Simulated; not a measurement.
# Sr3Sb3Na3, a composed functional: a self-consistent calculation at fixed positions

Program: an electronic-structure code (development build), plane waves with its own PAW datasets. The cell is a known structure type with other elements put in, at an estimated volume. It was generated, and needn't be a real material.

## Input

Lengths are in Å, energies in eV and positions fractional. Keys for the starting density, mixing and convergence are left out.

```yaml
crystal:
  lattice:
    - [4.036164, 6.990839, 0.0]
    - [-4.036164, 6.990839, 0.0]
    - [0.0, 0.0, 4.75393]
  atoms:
    - { symbol: Sr, position: [0.58525, 0.41475, 0.5] }
    - { symbol: Sr, position: [0.41475, 0.0, 0.5] }
    - { symbol: Sr, position: [0.0, 0.58525, 0.5] }
    - { symbol: Sb, position: [0.33333, 0.33334, 0.0] }
    - { symbol: Sb, position: [0.66667, 0.66666, 0.0] }
    - { symbol: Na, position: [0.238, 0.762, 0.0] }
    - { symbol: Na, position: [0.762, 0.0, 0.0] }
    - { symbol: Na, position: [0.0, 0.238, 0.0] }
    - { symbol: Sb, position: [0.0, 0.0, 0.5] }
kpoints:
  mp_grid: { grid: [3, 3, 4], shift: [0.0, 0.0, 0.0] }
magnetization:
  spin_polarized: false
scf:
  occupations: { method: fermi_dirac }
  lower_state_search: "off"
hamiltonian:
  pseudopotentials: { kind: paw }
  xc:
    exchange: { pbe: { weight: 1.0, kappa: 0.609, mu: 0.1185 } }
    correlation: { pbe: { weight: 1.0, beta: 0.0854 } }
basis:
  ecutwfc: 420
```

## Result

- Free energy: -34004.4458 eV per cell, -3778.2718 eV per atom (its zero depends on the PAW datasets)
- Energy extrapolated to zero smearing: -34004.4450 eV per cell
- Valence electrons: 102
- k-points at the start of the run: 9
- Spin: not polarised

Electrons near each atom are the smooth valence density's integral over a sphere (radii in Å: Sr 1.40, Sb 1.40, Na 1.40). The spheres may overlap, only waves up to 11 Å⁻¹ are summed, and the values aren't ionic charges.

| Atom | Electrons |
|---|---|
| Sr 1 | 8.02 |
| Sr 2 | 8.02 |
| Sr 3 | 8.02 |
| Sb 4 | 13.19 |
| Sb 5 | 13.19 |
| Na 6 | 8.37 |
| Na 7 | 8.37 |
| Na 8 | 8.37 |
| Sb 9 | 13.20 |

Long-wave Fourier components of the smooth valence density, as its integral over the cell times exp(-iG·r), in electrons:

| h k l | d, Å | Re | Im |
|---|---|---|---|
| 1 0 0 | 6.991 | 3.58 | 0.00 |
| 0 1 0 | 6.991 | 3.58 | 0.00 |
| 1 1 0 | 6.991 | 3.58 | 0.00 |
| 0 0 1 | 4.754 | 14.5 | 0.00 |
| 1 -1 0 | 4.036 | 19.4 | 1.92 |
| 2 1 0 | 4.036 | 19.4 | -1.92 |
| 1 2 0 | 4.036 | 19.4 | 1.92 |
| 1 0 1 | 3.931 | -8.99 | 0.00 |
| 1 0 -1 | 3.931 | -8.99 | 0.00 |
| 0 1 1 | 3.931 | -8.99 | 0.00 |
| 0 1 -1 | 3.931 | -8.99 | 0.00 |
| 1 1 1 | 3.931 | -8.99 | 0.00 |
| 1 1 -1 | 3.931 | -8.99 | 0.00 |
| 2 0 0 | 3.495 | 3.72 | 0.00 |

This state isn't known to be the ground state.
